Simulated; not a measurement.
# Br2N2Hf2, PBE: a self-consistent calculation at fixed positions

Program: an electronic-structure code (development build), plane waves with its own PAW datasets. The cell is strained, with displaced atoms. It was generated, and needn't be a real material.

## Input

Lengths are in Å, energies in eV and positions fractional. Keys for the starting density, mixing and convergence are left out.

```yaml
crystal:
  lattice:
    - [4.13554, -0.000417, -0.001696]
    - [-0.000361, 3.579584, -0.002434]
    - [-0.00356, -0.005909, 8.682501]
  atoms:
    - { symbol: Br, position: [0.248657, 0.238589, 0.331138] }
    - { symbol: Br, position: [0.745126, 0.770198, 0.663135] }
    - { symbol: "N", position: [0.251949, 0.255705, 0.962292] }
    - { symbol: "N", position: [0.749041, 0.74052, 0.040523] }
    - { symbol: Hf, position: [0.256546, 0.761921, 0.101348] }
    - { symbol: Hf, position: [0.756003, 0.258603, 0.902252] }
kpoints:
  mp_grid: { grid: [4, 5, 2], shift: [0.0, 0.0, 0.5] }
magnetization:
  spin_polarized: false
scf:
  occupations: { method: fermi_dirac }
  lower_state_search: "off"
hamiltonian:
  pseudopotentials: { kind: paw }
  xc: pbe
basis:
  ecutwfc: 420
```

## Result

- Free energy: -37786.9065 eV per cell, -6297.8177 eV per atom (its zero depends on the PAW datasets)
- Energy extrapolated to zero smearing: -37786.9065 eV per cell
- Valence electrons: 76
- k-points at the start of the run: 20
- Spin: not polarised

Electrons near each atom are the smooth valence density's integral over a sphere (radii in Å: Br 1.40, N 1.02, Hf 1.40). The spheres may overlap, only waves up to 11 Å⁻¹ are summed, and the values aren't ionic charges.

| Atom | Electrons |
|---|---|
| Br 1 | 6.16 |
| Br 2 | 6.13 |
| N 3 | 5.06 |
| N 4 | 5.06 |
| Hf 5 | 24.26 |
| Hf 6 | 24.24 |

Long-wave Fourier components of the smooth valence density, as its integral over the cell times exp(-iG·r), in electrons:

| h k l | d, Å | Re | Im |
|---|---|---|---|
| 0 0 1 | 8.682 | 42.6 | -0.64 |
| 0 0 2 | 4.341 | 16.2 | -0.62 |
| 1 0 0 | 4.136 | -0.25 | -0.01 |
| 1 0 -1 | 3.735 | 27.6 | -0.65 |
| 1 0 1 | 3.732 | -27.8 | 0.88 |
| 0 1 0 | 3.580 | 0.79 | -0.05 |
| 0 1 -1 | 3.311 | -17.8 | 0.83 |
| 0 1 1 | 3.308 | 17.0 | -1.59 |
| 1 0 -2 | 2.996 | 24.7 | -0.51 |
| 1 0 2 | 2.993 | -24.7 | 2.25 |
| 0 0 3 | 2.894 | 0.34 | 0.50 |
| 0 1 -2 | 2.764 | -38.8 | 1.47 |
| 0 1 2 | 2.760 | 37.8 | -2.69 |
| 1 -1 0 | 2.707 | -21.3 | -0.70 |

This state isn't known to be the ground state.
